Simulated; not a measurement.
# O2Ho2S, a composed functional: a self-consistent calculation at fixed positions

Program: an electronic-structure code (development build), plane waves with its own PAW datasets. The cell is a known structure type with other elements put in, at an estimated volume. It was generated, and needn't be a real material.

## Input

Lengths are in Å, energies in eV and positions fractional. Keys for the starting density, mixing and convergence are left out.

```yaml
crystal:
  lattice:
    - [3.752717, 0.0, 0.0]
    - [-1.876358, 3.24995, 0.0]
    - [0.0, 0.0, 6.669525]
  atoms:
    - { symbol: O, position: [0.3333, 0.6667, 0.62] }
    - { symbol: O, position: [0.6667, 0.3333, 0.38] }
    - { symbol: Ho, position: [0.3333, 0.6667, 0.29] }
    - { symbol: Ho, position: [0.6667, 0.3333, 0.71] }
    - { symbol: S, position: [0.0, 0.0, 0.0] }
kpoints:
  mp_grid: { grid: [3, 3, 2], shift: [0, 0, 0] }
magnetization:
  spin_polarized: false
scf:
  occupations: { method: fermi_dirac }
hamiltonian:
  pseudopotentials: { kind: paw }
  xc: { exchange: pbe, correlation: pbe, exx: { coeff: 0.058 } }
basis:
  ecutwfc: 420
```

## Result

The hybrid ran on the mesh above. Its free energy and density were then corrected to a 6×6×3 mesh, by adding the change that a PBE run showed between the two meshes.

- Free energy: -24676.2810 eV per cell, -4935.2562 eV per atom (its zero depends on the PAW datasets)
- Valence electrons: 60
- k-points at the start of the run: 8
- Spin: not polarised

Electrons near each atom are the smooth valence density's integral over a sphere (radii in Å: O 0.95, Ho 1.40, S 1.32). The spheres may overlap, only waves up to 11 Å⁻¹ are summed, and the values aren't ionic charges.

| Atom | Electrons |
|---|---|
| O 1 | 5.74 |
| O 2 | 5.74 |
| Ho 3 | 19.05 |
| Ho 4 | 19.05 |
| S 5 | 5.36 |

Long-wave Fourier components of the smooth valence density, as its integral over the cell times exp(-iG·r), in electrons:

| h k l | d, Å | Re | Im |
|---|---|---|---|
| 0 0 1 | 6.670 | -12.5 | 0.00 |
| 0 0 2 | 3.335 | -21.5 | 0.00 |
| 1 0 0 | 3.250 | -16.1 | 0.00 |
| 0 1 0 | 3.250 | -16.1 | 0.00 |
| 1 -1 0 | 3.250 | -16.1 | 0.00 |
| 1 0 1 | 2.922 | -7.78 | 0.00 |
| 1 0 -1 | 2.922 | 26.1 | 0.00 |
| 0 1 1 | 2.922 | 26.1 | 0.00 |
| 0 1 -1 | 2.922 | -7.78 | 0.00 |
| 1 -1 1 | 2.922 | 26.1 | 0.00 |
| 1 -1 -1 | 2.922 | -7.77 | 0.00 |
| 0 1 2 | 2.328 | 8.00 | 0.00 |
| 0 1 -2 | 2.328 | 13.7 | 0.00 |
| 1 0 2 | 2.328 | 13.7 | 0.00 |

A later search on this cell and these settings reached a state 179 meV per atom lower, so the state above isn't the ground state.
